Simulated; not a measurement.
# Cu4CdYb, PBE +U: a self-consistent calculation at fixed positions

Program: an electronic-structure code (development build), plane waves with its own PAW datasets. The cell is strained, with displaced atoms. It was generated, and needn't be a real material.

## Input

Lengths are in Å, energies in eV and positions fractional. Keys for the starting density, mixing and convergence are left out.

```yaml
crystal:
  lattice:
    - [-0.202904, 3.641555, 3.417987]
    - [3.565495, -0.096116, 3.311199]
    - [3.694589, 3.663861, -0.22521]
  atoms:
    - { symbol: Cu, position: [0.375963, 0.371198, 0.352815] }
    - { symbol: Cu, position: [0.888605, 0.461526, 0.362528] }
    - { symbol: Cu, position: [0.338325, 0.426454, 0.912777] }
    - { symbol: Cu, position: [0.38149, 0.879113, 0.391148] }
    - { symbol: Cd, position: [0.042542, 0.965599, 0.962927] }
    - { symbol: Yb, position: [0.76926, 0.778069, 0.754357] }
kpoints:
  mp_grid: { grid: [4, 4, 4], shift: [0.0, 0.5, 0.5] }
magnetization:
  spin_polarized: true
scf:
  occupations: { method: fermi_dirac, width: 0.1162 }
hamiltonian:
  pseudopotentials: { kind: paw }
  xc: pbe
  hubbard:
    projectors: all-electron-ortho-atomic
    sites:
      - { species: Cu, l: d, u_eff: 4.17 }
      - { species: Yb, l: f, u_eff: 5.13 }
basis:
  ecutwfc: 420
```

## Result

- Free energy: -48547.9186 eV per cell, -8091.3198 eV per atom (its zero depends on the PAW datasets)
- Energy extrapolated to zero smearing: -48547.8718 eV per cell
- Valence electrons: 120
- k-points at the start of the run: 32
- Spin: collinear, with every site's spin moment under 0.01 μB

Electrons near each atom are the smooth valence density's integral over a sphere (radii in Å: Cu 1.40, Cd 1.40, Yb 1.40). The spheres may overlap, only waves up to 11 Å⁻¹ are summed, and the values aren't ionic charges.

| Atom | Electrons |
|---|---|
| Cu 1 | 18.74 |
| Cu 2 | 18.71 |
| Cu 3 | 18.75 |
| Cu 4 | 18.68 |
| Cd 5 | 18.93 |
| Yb 6 | 22.24 |

Long-wave Fourier components of the smooth valence density, as its integral over the cell times exp(-iG·r), in electrons:

| h k l | d, Å | Re | Im |
|---|---|---|---|
| 0 0 1 | 4.342 | -3.10 | -4.39 |
| 1 0 0 | 4.298 | -2.02 | -11.2 |
| 0 1 0 | 4.130 | -11.1 | 10.6 |
| 1 1 1 | 3.987 | 2.25 | 18.9 |
| 0 1 1 | 3.719 | -10.3 | 11.0 |
| 1 0 1 | 3.699 | -3.06 | 1.93 |
| 1 1 0 | 3.465 | -11.4 | 7.42 |
| 1 0 -1 | 2.661 | 27.5 | -12.4 |
| 1 -1 0 | 2.652 | 25.5 | -3.89 |
| 1 1 2 | 2.594 | 25.9 | -6.79 |
| 0 1 -1 | 2.573 | 24.2 | -11.7 |
| 2 1 1 | 2.486 | 27.1 | -5.47 |
| 1 2 1 | 2.425 | 13.7 | -21.8 |
| 1 -1 -1 | 2.294 | 35.7 | -23.4 |

This state isn't known to be the ground state.
